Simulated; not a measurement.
# La4Cs2Ag4, PBEsol: a self-consistent calculation at fixed positions

Program: an electronic-structure code (development build), plane waves with its own PAW datasets. The cell is a known structure type with other elements put in, at an estimated volume. It was generated, and needn't be a real material.

## Input

Lengths are in Å, energies in eV and positions fractional. Keys for the starting density, mixing and convergence are left out.

```yaml
crystal:
  lattice:
    - [4.259681, 0.0, 0.0]
    - [-2.12984, 3.688995, 0.0]
    - [0.0, 0.0, 18.679731]
  atoms:
    - { symbol: La, position: [0.0, 0.0, 0.39078] }
    - { symbol: La, position: [0.0, 0.0, 0.89078] }
    - { symbol: La, position: [0.0, 0.0, 0.10922] }
    - { symbol: La, position: [0.0, 0.0, 0.60922] }
    - { symbol: Cs, position: [0.6667, 0.3333, 0.25] }
    - { symbol: Cs, position: [0.3334, 0.6667, 0.75] }
    - { symbol: Ag, position: [0.6667, 0.3333, 0.50262] }
    - { symbol: Ag, position: [0.3334, 0.6667, 0.00262] }
    - { symbol: Ag, position: [0.6667, 0.3333, 0.99738] }
    - { symbol: Ag, position: [0.3333, 0.6666, 0.49738] }
kpoints:
  mp_grid: { grid: [5, 5, 1], shift: [0.0, 0.0, 0.5] }
magnetization:
  spin_polarized: false
scf:
  occupations: { method: methfessel_paxton, width: 0.1209 }
  lower_state_search: "off"
hamiltonian:
  pseudopotentials: { kind: paw }
  xc: pbesol
basis:
  ecutwfc: 420
```

## Result

- Free energy: -65902.6222 eV per cell, -6590.2622 eV per atom (its zero depends on the PAW datasets)
- Energy extrapolated to zero smearing: -65902.6260 eV per cell
- Valence electrons: 138
- k-points at the start of the run: 13
- Spin: not polarised

Electrons near each atom are the smooth valence density's integral over a sphere (radii in Å: La 1.40, Cs 1.40, Ag 1.40). The spheres may overlap, only waves up to 11 Å⁻¹ are summed, and the values aren't ionic charges.

| Atom | Electrons |
|---|---|
| La 1 | 8.23 |
| La 2 | 8.23 |
| La 3 | 8.23 |
| La 4 | 8.23 |
| Cs 5 | 6.72 |
| Cs 6 | 6.72 |
| Ag 7 | 18.47 |
| Ag 8 | 18.47 |
| Ag 9 | 18.47 |
| Ag 10 | 18.47 |

Long-wave Fourier components of the smooth valence density, as its integral over the cell times exp(-iG·r), in electrons:

| h k l | d, Å | Re | Im |
|---|---|---|---|
| 0 0 2 | 9.340 | 64.5 | 0.00 |
| 0 0 4 | 4.670 | 48.8 | 0.00 |
| 0 1 0 | 3.689 | -11.4 | 0.00 |
| 1 0 0 | 3.689 | -11.4 | 0.01 |
| 1 -1 0 | 3.689 | -11.4 | 0.01 |
| 0 1 1 | 3.619 | -6.00 | 0.00 |
| 0 1 -1 | 3.619 | 6.01 | 0.00 |
| 1 0 1 | 3.619 | 6.00 | 0.00 |
| 1 0 -1 | 3.619 | -6.01 | 0.01 |
| 1 -1 1 | 3.619 | -6.01 | 0.00 |
| 1 -1 -1 | 3.619 | 6.01 | 0.00 |
| 0 1 2 | 3.431 | -19.9 | 0.00 |
| 0 1 -2 | 3.431 | -19.9 | 0.00 |
| 1 0 2 | 3.431 | -19.9 | 0.00 |

This state isn't known to be the ground state.
